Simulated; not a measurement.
# Pb3Te3, PBE: a self-consistent calculation at fixed positions

Program: an electronic-structure code (development build), plane waves with its own PAW datasets. The cell is a slab in vacuum. It was generated, and needn't be a real material.

## Input

Lengths are in Å, energies in eV and positions fractional. Keys for the starting density, mixing and convergence are left out.

```yaml
crystal:
  lattice:
    - [4.542845, 0.0, 0.0]
    - [2.368097, 3.969328, 0.0]
    - [0.0, 0.0, 20.572724]
  atoms:
    - { symbol: Pb, position: [0.231969, 0.243601, 0.134407] }
    - { symbol: Pb, position: [0.650631, 0.473149, 0.329268] }
    - { symbol: Pb, position: [0.983727, 0.875811, 0.50089] }
    - { symbol: Te, position: [0.616817, 0.557959, 0.044172] }
    - { symbol: Te, position: [0.886294, 0.911953, 0.230316] }
    - { symbol: Te, position: [0.298777, 0.221197, 0.421668] }
kpoints:
  mp_grid: { grid: [5, 5, 1], shift: [0.5, 0.5, 0.0] }
magnetization:
  spin_polarized: false
scf:
  occupations: { method: fermi_dirac }
  lower_state_search: "off"
hamiltonian:
  pseudopotentials: { kind: paw }
  xc: pbe
basis:
  ecutwfc: 420
```

## Result

- Free energy: -56659.7316 eV per cell, -9443.2886 eV per atom (its zero depends on the PAW datasets)
- Energy extrapolated to zero smearing: -56659.6701 eV per cell
- Valence electrons: 90
- k-points at the start of the run: 13
- Spin: not polarised

Electrons near each atom are the smooth valence density's integral over a sphere (radii in Å: Pb 1.40, Te 1.40). The spheres may overlap, only waves up to 11 Å⁻¹ are summed, and the values aren't ionic charges.

| Atom | Electrons |
|---|---|
| Pb 1 | 11.88 |
| Pb 2 | 11.90 |
| Pb 3 | 11.91 |
| Te 4 | 13.98 |
| Te 5 | 14.05 |
| Te 6 | 14.11 |

Long-wave Fourier components of the smooth valence density, as its integral over the cell times exp(-iG·r), in electrons:

| h k l | d, Å | Re | Im |
|---|---|---|---|
| 0 0 1 | 20.573 | -7.88 | -49.8 |
| 0 0 2 | 10.286 | 11.0 | -1.19 |
| 0 0 3 | 6.858 | -6.85 | -17.2 |
| 0 0 4 | 5.143 | 8.13 | -1.11 |
| 0 0 5 | 4.114 | -2.08 | -12.1 |
| 1 1 0 | 3.984 | 0.64 | 1.45 |
| 0 1 0 | 3.969 | -1.05 | -5.51 |
| 1 1 1 | 3.911 | 2.00 | -13.1 |
| 1 1 -1 | 3.911 | -1.65 | -16.3 |
| 1 0 0 | 3.901 | 1.57 | 3.46 |
| 0 1 1 | 3.897 | -19.4 | 2.65 |
| 0 1 -1 | 3.897 | -6.26 | 2.36 |
| 1 0 1 | 3.833 | -5.88 | 6.57 |
| 1 0 -1 | 3.833 | -13.9 | 7.59 |

This state isn't known to be the ground state.
